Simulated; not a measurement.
# Lu6P2, PBE: a self-consistent calculation at fixed positions

Program: an electronic-structure code (development build), plane waves with its own PAW datasets. The cell is a known structure type with other elements put in, at an estimated volume. It was generated, and needn't be a real material.

## Input

Lengths are in Å, energies in eV and positions fractional. Keys for the starting density, mixing and convergence are left out.

```yaml
crystal:
  lattice:
    - [4.864448, 0.0, 0.0]
    - [-2.432224, 4.21274, 0.0]
    - [0.0, 0.0, 8.542503]
  atoms:
    - { symbol: Lu, position: [0.0, 0.0, 0.2] }
    - { symbol: Lu, position: [0.0, 0.0, 0.8] }
    - { symbol: P, position: [0.3333, 0.6667, 0.29] }
    - { symbol: P, position: [0.6667, 0.3333, 0.71] }
    - { symbol: Lu, position: [0.3333, 0.6667, 0.58] }
    - { symbol: Lu, position: [0.6667, 0.3333, 0.42] }
    - { symbol: Lu, position: [0.3333, 0.6667, 0.96] }
    - { symbol: Lu, position: [0.6667, 0.3333, 0.04] }
kpoints:
  mp_grid: { grid: [4, 4, 2], shift: [0.0, 0.0, 0.0] }
magnetization:
  spin_polarized: false
scf:
  occupations: { method: fermi_dirac, width: 0.019 }
  lower_state_search: "off"
hamiltonian:
  pseudopotentials: { kind: paw }
  xc: pbe
basis:
  ecutwfc: 420
```

## Result

- Free energy: -89907.6397 eV per cell, -11238.4550 eV per atom (its zero depends on the PAW datasets)
- Energy extrapolated to zero smearing: -89907.6307 eV per cell
- Valence electrons: 160
- k-points at the start of the run: 14
- Spin: not polarised

Electrons near each atom are the smooth valence density's integral over a sphere (radii in Å: Lu 1.40, P 1.39). The spheres may overlap, only waves up to 11 Å⁻¹ are summed, and the values aren't ionic charges.

| Atom | Electrons |
|---|---|
| Lu 1 | 23.00 |
| Lu 2 | 23.00 |
| P 3 | 4.63 |
| P 4 | 4.63 |
| Lu 5 | 23.10 |
| Lu 6 | 23.10 |
| Lu 7 | 23.19 |
| Lu 8 | 23.19 |

Long-wave Fourier components of the smooth valence density, as its integral over the cell times exp(-iG·r), in electrons:

| h k l | d, Å | Re | Im |
|---|---|---|---|
| 0 0 1 | 8.543 | 16.8 | 0.00 |
| 0 0 2 | 4.271 | 19.4 | 0.00 |
| 1 0 0 | 4.213 | -2.96 | 0.00 |
| 0 1 0 | 4.213 | -2.96 | 0.00 |
| 1 -1 0 | 4.213 | -3.00 | 0.00 |
| 1 0 1 | 3.778 | 30.8 | 0.00 |
| 1 0 -1 | 3.778 | -9.07 | 0.00 |
| 0 1 1 | 3.778 | -9.07 | 0.00 |
| 0 1 -1 | 3.778 | 30.8 | 0.00 |
| 1 -1 1 | 3.778 | -9.07 | 0.00 |
| 1 -1 -1 | 3.778 | 30.8 | 0.00 |
| 1 0 2 | 2.999 | -59.6 | 0.00 |
| 1 0 -2 | 2.999 | -41.1 | 0.00 |
| 0 1 2 | 2.999 | -41.1 | 0.00 |

This state isn't known to be the ground state.
